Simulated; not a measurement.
# F6MgPdNi, PBE +U: a self-consistent calculation at fixed positions

Program: an electronic-structure code (development build), plane waves with its own PAW datasets. The cell is a crystal's, with a point defect. It was generated, and needn't be a real material.

## Input

Lengths are in Å, energies in eV and positions fractional. Keys for the starting density, mixing and convergence are left out.

```yaml
crystal:
  lattice:
    - [2.615444, 4.526398, -0.011213]
    - [-2.644189, 4.542994, 0.005974]
    - [-0.005926, -3.025861, 4.751189]
  atoms:
    - { symbol: F, position: [0.23783, 0.61371, 0.771017] }
    - { symbol: F, position: [0.907996, 0.245858, 0.789856] }
    - { symbol: F, position: [0.635479, 0.899505, 0.786559] }
    - { symbol: F, position: [0.771932, 0.375212, 0.221063] }
    - { symbol: F, position: [0.107013, 0.748003, 0.222832] }
    - { symbol: F, position: [0.363694, 0.087302, 0.216402] }
    - { symbol: Mg, position: [0.493144, 0.511811, 0.51429] }
    - { symbol: Pd, position: [0.019466, 0.994273, 0.998263] }
    - { symbol: Ni, position: [0.6494, 0.679717, 0.070675] }
kpoints:
  mp_grid: { grid: [4, 4, 4], shift: [0.0, 0.5, 0.0] }
magnetization:
  spin_polarized: true
scf:
  occupations: { method: fermi_dirac }
hamiltonian:
  pseudopotentials: { kind: paw }
  xc: pbe
  hubbard:
    projectors: all-electron-ortho-atomic
    sites:
      - { species: Ni, l: d, u_eff: 4.91 }
      - { species: Pd, l: d, u_eff: 3.91 }
      - { species: F, l: p, u_eff: 0.0 }
    v: [{ species: [Ni, F], l: [d, p], v: 0.5, r_cut: 2.219 }]
basis:
  ecutwfc: 420
```

## Result

- Free energy: -19581.6347 eV per cell, -2175.7372 eV per atom (its zero depends on the PAW datasets)
- Energy extrapolated to zero smearing: -19581.6207 eV per cell
- Valence electrons: 88
- k-points at the start of the run: 32
- Spin: collinear
- Total spin moment of the cell: about 0.0 μB

Electrons near each atom are the smooth valence density's integral over a sphere (radii in Å: F 0.96, Mg 1.40, Pd 1.40, Ni 1.38). The spheres may overlap, only waves up to 11 Å⁻¹ are summed, and the values aren't ionic charges. The spin moments are the program's own, from other spheres that don't overlap.

| Atom | Electrons | Spin moment, μB |
|---|---|---|
| F 1 | 6.77 | 0.04 |
| F 2 | 6.78 | 0.05 |
| F 3 | 6.73 | 0.03 |
| F 4 | 6.79 | 0.02 |
| F 5 | 6.75 | 0.03 |
| F 6 | 6.85 | 0.03 |
| Mg 7 | 8.93 | 0.01 |
| Pd 8 | 18.53 | 1.12 |
| Ni 9 | 17.48 | -1.56 |

Long-wave Fourier components of the smooth valence density, as its integral over the cell times exp(-iG·r), in electrons:

| h k l | d, Å | Re | Im |
|---|---|---|---|
| 0 0 1 | 4.749 | 28.1 | -5.75 |
| 0 1 0 | 4.351 | 1.06 | 15.0 |
| 1 1 -1 | 4.322 | 8.60 | -17.2 |
| 1 0 0 | 4.316 | 0.38 | 9.61 |
| 1 0 -1 | 3.838 | 12.4 | 6.94 |
| 0 1 -1 | 3.833 | 13.3 | 9.56 |
| 1 1 0 | 3.823 | 16.7 | -15.0 |
| 0 1 1 | 2.815 | 15.9 | 11.5 |
| 1 1 -2 | 2.803 | 20.3 | -11.8 |
| 1 0 1 | 2.793 | 12.2 | 11.5 |
| 1 -1 0 | 2.630 | 14.4 | 2.47 |
| 1 2 -1 | 2.628 | 12.5 | 3.23 |
| 2 1 -1 | 2.614 | 14.5 | 5.14 |
| 1 0 -2 | 2.420 | -8.71 | -1.89 |

This state isn't known to be the ground state.
